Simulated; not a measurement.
# ReBa2O6Ca, r2SCAN: a self-consistent calculation at fixed positions

Program: an electronic-structure code (development build), plane waves with its own PAW datasets. The cell is a slab in vacuum. It was generated, and needn't be a real material.

## Input

Lengths are in Å, energies in eV and positions fractional. Keys for the starting density, mixing and convergence are left out.

```yaml
crystal:
  lattice:
    - [6.07604, 0.0, 0.0]
    - [3.250974, 5.072227, 0.0]
    - [0.0, 0.0, 17.075364]
  atoms:
    - { symbol: Re, position: [0.803967, 0.78262, 0.180002] }
    - { symbol: Ba, position: [0.471065, 0.45637, 0.254156] }
    - { symbol: Ba, position: [0.137764, 0.127742, 0.10677] }
    - { symbol: O, position: [0.965202, 0.951141, 0.243578] }
    - { symbol: O, position: [0.632885, 0.092132, 0.105583] }
    - { symbol: O, position: [0.645068, 0.606921, 0.117919] }
    - { symbol: O, position: [0.982413, 0.471053, 0.257337] }
    - { symbol: O, position: [0.506224, 0.919671, 0.25331] }
    - { symbol: O, position: [0.111881, 0.63122, 0.11485] }
    - { symbol: Ca, position: [0.458485, 0.457496, 0.036798] }
kpoints:
  mp_grid: { grid: [4, 4, 1], shift: [0.0, 0.5, 0.0] }
magnetization:
  spin_polarized: false
scf:
  occupations: { method: fermi_dirac }
  lower_state_search: "off"
hamiltonian:
  pseudopotentials: { kind: paw }
  xc: r2scan
basis:
  ecutwfc: 500
```

## Result

- Free energy: -28048.1391 eV per cell, -2804.8139 eV per atom (its zero depends on the PAW datasets)
- Energy extrapolated to zero smearing: -28048.0601 eV per cell
- Valence electrons: 81
- k-points at the start of the run: 8
- Spin: not polarised

Electrons near each atom are the smooth valence density's integral over a sphere (radii in Å: Re 1.40, Ba 1.40, O 0.95, Ca 1.40). The spheres may overlap, only waves up to 11 Å⁻¹ are summed, and the values aren't ionic charges.

| Atom | Electrons |
|---|---|
| Re 1 | 13.84 |
| Ba 2 | 7.28 |
| Ba 3 | 7.31 |
| O 4 | 5.56 |
| O 5 | 5.67 |
| O 6 | 5.67 |
| O 7 | 5.53 |
| O 8 | 5.56 |
| O 9 | 5.72 |
| Ca 10 | 8.60 |

Long-wave Fourier components of the smooth valence density, as the integral over the cell of the density times exp(-iG·r), in electrons:

| h k l | d, Å | Re | Im |
|---|---|---|---|
| 0 0 1 | 17.075 | 36.3 | -60.7 |
| 0 0 2 | 8.538 | -22.3 | -39.4 |
| 0 0 3 | 5.692 | -16.6 | 0.98 |
| 1 1 0 | 5.308 | -4.93 | 10.5 |
| 1 0 0 | 5.115 | -3.07 | 9.93 |
| 0 1 0 | 5.072 | -5.39 | 10.8 |
| 1 1 1 | 5.069 | 8.32 | 14.2 |
| 1 1 -1 | 5.069 | -5.84 | -2.34 |
| 1 0 1 | 4.900 | 5.81 | 1.08 |
| 1 0 -1 | 4.900 | -14.7 | 4.63 |
| 0 1 1 | 4.862 | 6.91 | 3.36 |
| 0 1 -1 | 4.862 | -16.1 | 1.90 |
| 1 1 2 | 4.508 | 17.1 | 3.71 |
| 1 1 -2 | 4.508 | 5.24 | -6.35 |

This state isn't known to be the ground state.
